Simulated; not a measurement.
# Ir2BaHg2, r2SCAN: a self-consistent calculation at fixed positions

Program: an electronic-structure code (development build), plane waves with its own PAW datasets. The cell is a slab in vacuum. It was generated, and needn't be a real material.

## Input

Lengths are in Å, energies in eV and positions fractional. Keys for the starting density, mixing and convergence are left out.

```yaml
crystal:
  lattice:
    - [7.244239, 0.0, 0.0]
    - [-0.024086, -6.423157, 0.0]
    - [0.0, 0.0, 18.82729626]
  atoms:
    - { symbol: Ir, position: [0.535601, 0.159143, 0.45803982] }
    - { symbol: Ir, position: [0.528995, 0.656553, 0.45684328] }
    - { symbol: Ba, position: [0.05105, 0.908304, 0.45147215] }
    - { symbol: Hg, position: [0.551184, 0.915578, 0.54852785] }
    - { symbol: Hg, position: [0.753685, 0.411136, 0.51284886] }
kpoints:
  mp_grid: { grid: [3, 3, 1], shift: [0.5, 0.0, 0.0] }
magnetization:
  spin_polarized: false
scf:
  occupations: { method: fermi_dirac }
  lower_state_search: "off"
hamiltonian:
  pseudopotentials: { kind: paw }
  xc: r2scan
efield:
  axis: 3
  dipole_correction: true
basis:
  ecutwfc: 500
```

## Result

- Free energy: -57508.5041 eV per cell, -11501.7008 eV per atom (its zero depends on the PAW datasets)
- Energy extrapolated to zero smearing: -57508.3797 eV per cell
- Valence electrons: 84
- k-points at the start of the run: 5
- Spin: not polarised

Electrons near each atom are the smooth valence density's integral over a sphere (radii in Å: Ir 1.40, Ba 1.40, Hg 1.40). The spheres may overlap, only waves up to 11 Å⁻¹ are summed, and the values aren't ionic charges.

| Atom | Electrons |
|---|---|
| Ir 1 | 15.91 |
| Ir 2 | 15.82 |
| Ba 3 | 7.23 |
| Hg 4 | 18.92 |
| Hg 5 | 18.75 |

Long-wave Fourier components of the smooth valence density, as its integral over the cell times exp(-iG·r), in electrons:

| h k l | d, Å | Re | Im |
|---|---|---|---|
| 0 0 1 | 18.827 | -80.0 | -4.20 |
| 0 0 2 | 9.414 | 69.1 | 7.43 |
| 1 0 0 | 7.244 | -40.2 | 27.9 |
| 1 0 1 | 6.761 | 36.0 | -26.3 |
| 1 0 -1 | 6.761 | 40.4 | -28.0 |
| 0 1 0 | 6.423 | 6.00 | 3.32 |
| 0 0 3 | 6.276 | -53.6 | -9.09 |
| 0 1 1 | 6.079 | -5.66 | -0.99 |
| 0 1 -1 | 6.079 | -4.28 | -4.33 |
| 1 0 2 | 5.741 | -28.3 | 23.3 |
| 1 0 -2 | 5.741 | -36.5 | 26.6 |
| 0 1 2 | 5.306 | 3.43 | -2.20 |
| 0 1 -2 | 5.306 | 0.85 | 3.92 |
| 1 -1 0 | 4.815 | -16.4 | -5.63 |

This state isn't known to be the ground state.
